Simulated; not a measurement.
# YV2O8K3, a composed functional: a self-consistent calculation at fixed positions

Program: an electronic-structure code (development build), plane waves with its own PAW datasets. The cell is strained, with displaced atoms. It was generated, and needn't be a real material.

## Input

Lengths are in Å, energies in eV and positions fractional. Keys for the starting density, mixing and convergence are left out.

```yaml
crystal:
  lattice:
    - [5.76880758, 0.04993993, -0.01998942]
    - [-2.84115452, 5.03752282, -0.16065854]
    - [-0.02589775, -0.25529692, 7.5399275]
  atoms:
    - { symbol: "Y", position: [0.01180913, 0.00399904, 0.49545827] }
    - { symbol: V, position: [0.65611655, 0.33343001, 0.75369163] }
    - { symbol: V, position: [0.33384195, 0.66020884, 0.25281358] }
    - { symbol: O, position: [0.67968196, 0.33839716, 0.94645547] }
    - { symbol: O, position: [0.34939884, 0.68572415, 0.03504719] }
    - { symbol: O, position: [0.34097039, 0.16648972, 0.66931168] }
    - { symbol: O, position: [0.81773466, 0.17713844, 0.65861748] }
    - { symbol: O, position: [0.83083332, 0.64541871, 0.67187068] }
    - { symbol: O, position: [0.16654382, 0.34500706, 0.32584382] }
    - { symbol: O, position: [0.17365493, 0.81466567, 0.32585369] }
    - { symbol: O, position: [0.63116244, 0.8155033, 0.3218132] }
    - { symbol: K, position: [0.6585106, 0.32224177, 0.28138199] }
    - { symbol: K, position: [0.34653904, 0.65185429, 0.70222941] }
    - { symbol: K, position: [0.00243699, 0.00384985, 0.01102937] }
kpoints:
  mp_grid: { grid: [4, 4, 3], shift: [0.0, 0.0, 0.5] }
magnetization:
  spin_polarized: false
scf:
  occupations: { method: fermi_dirac }
  lower_state_search: "off"
hamiltonian:
  pseudopotentials: { kind: paw }
  xc: { exchange: { rpw86: 0.78, pbe: 0.22 }, correlation: pbe }
basis:
  ecutwfc: 420
```

## Result

- Free energy: -18982.6688 eV per cell, -1355.9049 eV per atom (its zero depends on the PAW datasets)
- Energy extrapolated to zero smearing: -18982.6688 eV per cell
- Valence electrons: 112
- k-points at the start of the run: 26
- Spin: not polarised

Electrons near each atom are the smooth valence density's integral over a sphere (radii in Å: Y 1.40, V 1.40, O 0.95, K 1.40). The spheres may overlap, only waves up to 11 Å⁻¹ are summed, and the values aren't ionic charges.

| Atom | Electrons |
|---|---|
| Y 1 | 9.23 |
| V 2 | 16.04 |
| V 3 | 15.90 |
| O 4 | 6.04 |
| O 5 | 5.72 |
| O 6 | 5.83 |
| O 7 | 5.77 |
| O 8 | 5.72 |
| O 9 | 5.77 |
| O 10 | 5.85 |
| O 11 | 5.90 |
| K 12 | 7.87 |
| K 13 | 7.89 |
| K 14 | 7.81 |

Long-wave Fourier components of the smooth valence density, as its integral over the cell times exp(-iG·r), in electrons:

| h k l | d, Å | Re | Im |
|---|---|---|---|
| 0 0 1 | 7.527 | -10.8 | -0.76 |
| 0 1 0 | 5.053 | -5.13 | -0.53 |
| 1 0 0 | 5.046 | -6.09 | -0.89 |
| 1 -1 0 | 4.974 | -4.20 | 0.33 |
| 0 1 -1 | 4.333 | -23.4 | 1.61 |
| 1 0 -1 | 4.269 | 12.1 | 2.47 |
| 1 -1 1 | 4.204 | 13.3 | 0.10 |
| 1 0 1 | 4.118 | -23.8 | 0.46 |
| 1 -1 -1 | 4.097 | -24.3 | -0.96 |
| 0 1 1 | 4.070 | 12.4 | -0.85 |
| 0 0 2 | 3.764 | -24.9 | -0.77 |
| 0 1 -2 | 3.121 | 18.4 | 1.77 |
| 1 0 -2 | 3.075 | 19.4 | 0.39 |
| 1 -1 2 | 3.042 | 17.1 | -0.59 |

This state isn't known to be the ground state.
